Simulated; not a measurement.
# Ta6Ni6, a composed functional: a self-consistent calculation at fixed positions

Program: an electronic-structure code (development build), plane waves with its own PAW datasets. The cell is a known structure type with other elements put in, at an estimated volume. It was generated, and needn't be a real material.

## Input

Lengths are in Å, energies in eV and positions fractional. Keys for the starting density, mixing and convergence are left out.

```yaml
crystal:
  lattice:
    - [13.025775, 0.0, 0.0]
    - [0.0, 2.698407, 0.0]
    - [0.0, 0.0, 4.579664]
  atoms:
    - { symbol: Ta, position: [0.25, 0.0, 0.04] }
    - { symbol: Ta, position: [0.75, 0.0, 0.96] }
    - { symbol: Ta, position: [0.917, 0.0, 0.32] }
    - { symbol: Ta, position: [0.583, 0.0, 0.32] }
    - { symbol: Ta, position: [0.417, 0.0, 0.68] }
    - { symbol: Ta, position: [0.083, 0.0, 0.68] }
    - { symbol: Ni, position: [0.917, 0.5, 0.82] }
    - { symbol: Ni, position: [0.583, 0.5, 0.82] }
    - { symbol: Ni, position: [0.417, 0.5, 0.18] }
    - { symbol: Ni, position: [0.083, 0.5, 0.18] }
    - { symbol: Ni, position: [0.25, 0.5, 0.54] }
    - { symbol: Ni, position: [0.75, 0.5, 0.46] }
kpoints:
  mp_grid: { grid: [2, 7, 4], shift: [0.5, 0.5, 0.5] }
magnetization:
  spin_polarized: false
scf:
  occupations: { method: gaussian, width: 0.2402 }
  lower_state_search: "off"
hamiltonian:
  pseudopotentials: { kind: paw }
  xc: { exchange: r2scan, correlation: pbe }
basis:
  ecutwfc: 500
```

## Result

- Free energy: -94722.1352 eV per cell, -7893.5113 eV per atom (its zero depends on the PAW datasets)
- Energy extrapolated to zero smearing: -94722.0285 eV per cell
- Valence electrons: 186
- k-points at the start of the run: 8
- Spin: not polarised

Electrons near each atom are the smooth valence density's integral over a sphere (radii in Å: Ta 1.40, Ni 1.38). The spheres may overlap, only waves up to 11 Å⁻¹ are summed, and the values aren't ionic charges.

| Atom | Electrons |
|---|---|
| Ta 1 | 11.59 |
| Ta 2 | 11.59 |
| Ta 3 | 11.60 |
| Ta 4 | 11.60 |
| Ta 5 | 11.60 |
| Ta 6 | 11.60 |
| Ni 7 | 18.17 |
| Ni 8 | 18.17 |
| Ni 9 | 18.17 |
| Ni 10 | 18.17 |
| Ni 11 | 18.16 |
| Ni 12 | 18.16 |

Long-wave Fourier components of the smooth valence density, as the integral over the cell of the density times exp(-iG·r), in electrons:

| h k l | d, Å | Re | Im |
|---|---|---|---|
| 2 0 0 | 6.513 | 0.43 | 0.00 |
| 0 0 1 | 4.580 | -1.50 | 0.00 |
| 1 0 1 | 4.320 | -8.34 | 0.00 |
| 1 0 -1 | 4.320 | 8.34 | 0.00 |
| 2 0 1 | 3.746 | 18.6 | 0.00 |
| 2 0 -1 | 3.746 | 18.6 | 0.00 |
| 4 0 0 | 3.256 | 0.63 | 0.00 |
| 3 0 1 | 3.151 | -28.8 | 0.00 |
| 3 0 -1 | 3.151 | 28.8 | 0.00 |
| 0 1 0 | 2.698 | -43.3 | 0.00 |
| 4 0 1 | 2.654 | -20.1 | 0.00 |
| 4 0 -1 | 2.654 | -20.1 | 0.00 |
| 2 1 0 | 2.493 | -0.08 | 0.00 |
| 2 -1 0 | 2.493 | -0.08 | 0.00 |

This state isn't known to be the ground state. Spin polarisation was switched off, and a magnetic state may lie much lower.
